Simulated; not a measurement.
# Ca2H2Cl2, RPBE: a self-consistent calculation at fixed positions

Program: an electronic-structure code (development build), plane waves with its own PAW datasets. The cell is disordered. It was generated, and needn't be a real material.

## Input

Lengths are in Å, energies in eV and positions fractional. Keys for the starting density, mixing and convergence are left out.

```yaml
crystal:
  lattice:
    - [4.313266, -0.016352, -0.157532]
    - [-0.67784, 5.284072, -0.746747]
    - [0.451728, 0.206428, 4.873924]
  atoms:
    - { symbol: Ca, position: [0.254954, 0.61634, 0.807174] }
    - { symbol: Ca, position: [0.886926, 0.270688, 0.266172] }
    - { symbol: H, position: [0.716194, 0.418604, 0.855617] }
    - { symbol: H, position: [0.933581, 0.72742, 0.260236] }
    - { symbol: Cl, position: [0.335754, 0.915504, 0.340786] }
    - { symbol: Cl, position: [0.805657, 0.895921, 0.622729] }
kpoints:
  mp_grid: { grid: [4, 4, 4], shift: [0.0, 0.0, 0.0] }
magnetization:
  spin_polarized: false
scf:
  occupations: { method: fermi_dirac, width: 0.1222 }
  lower_state_search: "off"
hamiltonian:
  pseudopotentials: { kind: paw }
  xc: rpbe
basis:
  ecutwfc: 420
```

## Result

- Free energy: -5842.9640 eV per cell, -973.8273 eV per atom (its zero depends on the PAW datasets)
- Energy extrapolated to zero smearing: -5842.9258 eV per cell
- Valence electrons: 36
- k-points at the start of the run: 36
- Spin: not polarised

Electrons near each atom are the smooth valence density's integral over a sphere (radii in Å: Ca 1.40, H 0.66, Cl 1.28). The spheres may overlap, only waves up to 11 Å⁻¹ are summed, and the values aren't ionic charges.

| Atom | Electrons |
|---|---|
| Ca 1 | 8.40 |
| Ca 2 | 8.39 |
| H 3 | 0.63 |
| H 4 | 0.60 |
| Cl 5 | 6.34 |
| Cl 6 | 6.35 |

Long-wave Fourier components of the smooth valence density, as its integral over the cell times exp(-iG·r), in electrons:

| h k l | d, Å | Re | Im |
|---|---|---|---|
| 0 1 0 | 5.309 | 1.59 | 4.36 |
| 0 0 1 | 4.866 | -4.33 | -1.35 |
| 1 0 0 | 4.279 | 4.90 | -0.55 |
| 0 1 -1 | 3.785 | 2.48 | 3.71 |
| 1 -1 0 | 3.545 | -9.13 | 7.53 |
| 0 1 1 | 3.417 | -15.2 | -5.70 |
| 1 0 1 | 3.284 | 3.12 | -5.71 |
| 1 1 0 | 3.153 | 6.12 | -0.85 |
| 1 0 -1 | 3.147 | -4.15 | 0.18 |
| 1 -1 1 | 3.018 | -4.74 | 5.43 |
| 1 -1 -1 | 2.733 | 1.39 | -4.30 |
| 1 1 -1 | 2.682 | 13.1 | 0.18 |
| 0 2 0 | 2.655 | -2.29 | 1.77 |
| 1 1 1 | 2.611 | -9.09 | 1.72 |

This state isn't known to be the ground state.
